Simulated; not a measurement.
# NiRh2Se4, r2SCAN: a self-consistent calculation at fixed positions

Program: an electronic-structure code (development build), plane waves with its own PAW datasets. The cell is strained, with displaced atoms. It was generated, and needn't be a real material.

## Input

Lengths are in Å, energies in eV and positions fractional. Keys for the starting density, mixing and convergence are left out.

```yaml
crystal:
  lattice:
    - [-0.038599, 3.638013, -0.037926]
    - [6.292925, -0.06645, -0.008239]
    - [-2.946371, 1.9063, -5.4062]
  atoms:
    - { symbol: Ni, position: [0.012941, 0.002972, 0.994079] }
    - { symbol: Rh, position: [0.273935, 0.711326, 0.463953] }
    - { symbol: Rh, position: [0.733395, 0.278083, 0.526423] }
    - { symbol: Se, position: [0.351824, 0.979391, 0.258453] }
    - { symbol: Se, position: [0.64902, 0.021762, 0.729755] }
    - { symbol: Se, position: [0.895122, 0.44623, 0.229979] }
    - { symbol: Se, position: [0.09886, 0.543623, 0.779383] }
kpoints:
  mp_grid: { grid: [5, 3, 4], shift: [0.0, 0.0, 0.0] }
magnetization:
  spin_polarized: false
scf:
  occupations: { method: fermi_dirac, width: 0.0132 }
  lower_state_search: "off"
hamiltonian:
  pseudopotentials: { kind: paw }
  xc: r2scan
basis:
  ecutwfc: 500
```

## Result

- Free energy: -40591.1249 eV per cell, -5798.7321 eV per atom (its zero depends on the PAW datasets)
- Energy extrapolated to zero smearing: -40591.1237 eV per cell
- Valence electrons: 116
- k-points at the start of the run: 31
- Spin: not polarised

Electrons near each atom are the smooth valence density's integral over a sphere (radii in Å: Ni 1.38, Rh 1.40, Se 1.40). The spheres may overlap, only waves up to 11 Å⁻¹ are summed, and the values aren't ionic charges.

| Atom | Electrons |
|---|---|
| Ni 1 | 17.72 |
| Rh 2 | 16.39 |
| Rh 3 | 16.46 |
| Se 4 | 15.15 |
| Se 5 | 15.17 |
| Se 6 | 15.21 |
| Se 7 | 15.12 |

Long-wave Fourier components of the smooth valence density, as the integral over the cell of the density times exp(-iG·r), in electrons:

| h k l | d, Å | Re | Im |
|---|---|---|---|
| 0 1 0 | 5.533 | 11.3 | -1.46 |
| 0 0 1 | 5.390 | -10.4 | -0.47 |
| 0 1 -1 | 5.333 | 14.6 | -0.40 |
| 1 0 1 | 3.468 | 12.0 | -1.44 |
| 1 0 0 | 3.424 | 16.2 | -0.72 |
| 1 -1 1 | 3.178 | 11.0 | -1.05 |
| 0 1 1 | 3.178 | 13.8 | 0.83 |
| 0 2 -1 | 3.143 | 18.0 | -0.82 |
| 1 1 0 | 3.118 | 12.1 | -1.76 |
| 0 1 -2 | 3.064 | 18.7 | 2.21 |
| 0 2 0 | 2.767 | 31.5 | -0.78 |
| 1 1 1 | 2.746 | -41.1 | -2.51 |
| 1 -1 0 | 2.742 | -39.1 | 0.47 |
| 1 -1 2 | 2.734 | 26.1 | 0.15 |

This state isn't known to be the ground state. Spin polarisation was switched off, and a magnetic state may lie much lower.
